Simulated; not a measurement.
# Rb2PtCl6, a composed functional: a self-consistent calculation at fixed positions

Program: an electronic-structure code (development build), plane waves with its own PAW datasets. The cell is strained, with displaced atoms. It was generated, and needn't be a real material.

## Input

Lengths are in Å, energies in eV and positions fractional. Keys for the starting density, mixing and convergence are left out.

```yaml
crystal:
  lattice:
    - [-0.06499, 4.982041, 4.997433]
    - [4.739466, 0.064236, 4.868207]
    - [4.731451, 4.844799, 0.072252]
  atoms:
    - { symbol: Rb, position: [0.275206, 0.213737, 0.241974] }
    - { symbol: Rb, position: [0.74991, 0.752097, 0.754477] }
    - { symbol: Pt, position: [0.026405, 0.007921, 0.976893] }
    - { symbol: Cl, position: [0.771225, 0.245932, 0.235891] }
    - { symbol: Cl, position: [0.24513, 0.73522, 0.240923] }
    - { symbol: Cl, position: [0.24701, 0.762569, 0.768275] }
    - { symbol: Cl, position: [0.791424, 0.250955, 0.730313] }
    - { symbol: Cl, position: [0.233527, 0.243317, 0.759421] }
    - { symbol: Cl, position: [0.753568, 0.753073, 0.25931] }
kpoints:
  mp_grid: { grid: [2, 2, 2], shift: [0, 0, 0] }
magnetization:
  spin_polarized: false
scf:
  occupations: { method: fermi_dirac, width: 0.0628 }
hamiltonian:
  pseudopotentials: { kind: paw }
  xc: { exchange: pbesol, correlation: pbesol, exx: { coeff: 0.242 } }
basis:
  ecutwfc: 420
```

## Result

The hybrid ran on the mesh above. Its free energy and density were then corrected to a 3×3×3 mesh, by adding the change that a PBEsol run showed between the two meshes.

- Free energy: -25299.0050 eV per cell, -2811.0006 eV per atom (its zero depends on the PAW datasets)
- Valence electrons: 78
- k-points at the start of the run: 8
- Spin: not polarised

Electrons near each atom are the smooth valence density's integral over a sphere (radii in Å: Rb 1.40, Pt 1.40, Cl 1.28). The spheres may overlap, only waves up to 11 Å⁻¹ are summed, and the values aren't ionic charges.

| Atom | Electrons |
|---|---|
| Rb 1 | 7.46 |
| Rb 2 | 7.46 |
| Pt 3 | 17.27 |
| Cl 4 | 6.23 |
| Cl 5 | 6.22 |
| Cl 6 | 6.37 |
| Cl 7 | 6.22 |
| Cl 8 | 6.36 |
| Cl 9 | 6.16 |

Long-wave Fourier components of the smooth valence density, as its integral over the cell times exp(-iG·r), in electrons:

| h k l | d, Å | Re | Im |
|---|---|---|---|
| 1 0 0 | 5.723 | 17.3 | -2.53 |
| 1 1 1 | 5.621 | 17.9 | -1.13 |
| 0 1 0 | 5.527 | 17.1 | -0.56 |
| 0 0 1 | 5.515 | 16.3 | 2.00 |
| 1 1 0 | 4.893 | 11.8 | -5.73 |
| 1 0 1 | 4.878 | 12.4 | -0.12 |
| 0 1 1 | 4.767 | 12.4 | 1.23 |
| 2 1 1 | 3.528 | 13.6 | -4.05 |
| 1 -1 0 | 3.435 | 13.0 | -1.35 |
| 1 0 -1 | 3.434 | 12.4 | -6.65 |
| 1 2 1 | 3.396 | 12.7 | 1.41 |
| 0 1 -1 | 3.386 | 12.8 | -1.71 |
| 1 1 2 | 3.385 | 13.2 | 0.85 |
| 2 1 0 | 2.990 | 12.0 | -4.65 |

This state isn't known to be the ground state.
